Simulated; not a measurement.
# Zn6Ge3La2, r2SCAN: a self-consistent calculation at fixed positions

Program: an electronic-structure code (development build), plane waves with its own PAW datasets. The cell is strained, with displaced atoms. It was generated, and needn't be a real material.

## Input

Lengths are in Å, energies in eV and positions fractional. Keys for the starting density, mixing and convergence are left out.

```yaml
crystal:
  lattice:
    - [7.807307, 0.032198, 0.030391]
    - [-3.875769, 6.855207, 0.106109]
    - [0.016359, 0.075399, 4.226603]
  atoms:
    - { symbol: Zn, position: [0.253012, 0.048035, 0.964184] }
    - { symbol: Zn, position: [0.8052, 0.816911, 0.033868] }
    - { symbol: Zn, position: [0.958838, 0.157281, 0.987704] }
    - { symbol: Ge, position: [0.388931, 0.997962, 0.463586] }
    - { symbol: Ge, position: [0.643816, 0.649261, 0.480784] }
    - { symbol: Ge, position: [0.008675, 0.36813, 0.478027] }
    - { symbol: La, position: [0.333134, 0.648359, 0.010688] }
    - { symbol: La, position: [0.64385, 0.277328, 0.005803] }
    - { symbol: Zn, position: [0.692972, 0.989773, 0.471958] }
    - { symbol: Zn, position: [0.28986, 0.284697, 0.508359] }
    - { symbol: Zn, position: [0.962799, 0.696903, 0.506416] }
kpoints:
  mp_grid: { grid: [3, 3, 4], shift: [0.5, 0.5, 0.5] }
magnetization:
  spin_polarized: false
scf:
  occupations: { method: fermi_dirac }
  lower_state_search: "off"
hamiltonian:
  pseudopotentials: { kind: paw }
  xc: r2scan
basis:
  ecutwfc: 500
```

## Result

- Free energy: -45395.4644 eV per cell, -4126.8604 eV per atom (its zero depends on the PAW datasets)
- Energy extrapolated to zero smearing: -45395.4315 eV per cell
- Valence electrons: 136
- k-points at the start of the run: 18
- Spin: not polarised

Electrons near each atom are the smooth valence density's integral over a sphere (radii in Å: Zn 1.40, Ge 1.40, La 1.40). The spheres may overlap, only waves up to 11 Å⁻¹ are summed, and the values aren't ionic charges.

| Atom | Electrons |
|---|---|
| Zn 1 | 11.45 |
| Zn 2 | 11.49 |
| Zn 3 | 11.39 |
| Ge 4 | 13.22 |
| Ge 5 | 13.24 |
| Ge 6 | 13.07 |
| La 7 | 8.15 |
| La 8 | 8.28 |
| Zn 9 | 11.40 |
| Zn 10 | 11.19 |
| Zn 11 | 11.14 |

Long-wave Fourier components of the smooth valence density, as its integral over the cell times exp(-iG·r), in electrons:

| h k l | d, Å | Re | Im |
|---|---|---|---|
| 0 1 0 | 6.868 | 16.1 | -2.64 |
| 1 0 0 | 6.811 | 3.63 | 4.82 |
| 1 -1 0 | 6.764 | 9.79 | 3.64 |
| 0 0 1 | 4.224 | -21.5 | -6.15 |
| 1 1 0 | 3.963 | -29.0 | -9.90 |
| 1 -2 0 | 3.936 | -14.7 | -17.7 |
| 2 -1 0 | 3.904 | -15.2 | 19.1 |
| 0 1 1 | 3.657 | 15.8 | -5.10 |
| 1 0 1 | 3.630 | 11.4 | 0.96 |
| 1 -1 -1 | 3.601 | 4.30 | -1.18 |
| 1 -1 1 | 3.566 | 10.8 | 2.01 |
| 1 0 -1 | 3.552 | 1.77 | -3.60 |
| 0 1 -1 | 3.543 | 9.18 | -3.59 |
| 0 2 0 | 3.434 | -8.16 | -9.70 |

This state isn't known to be the ground state.
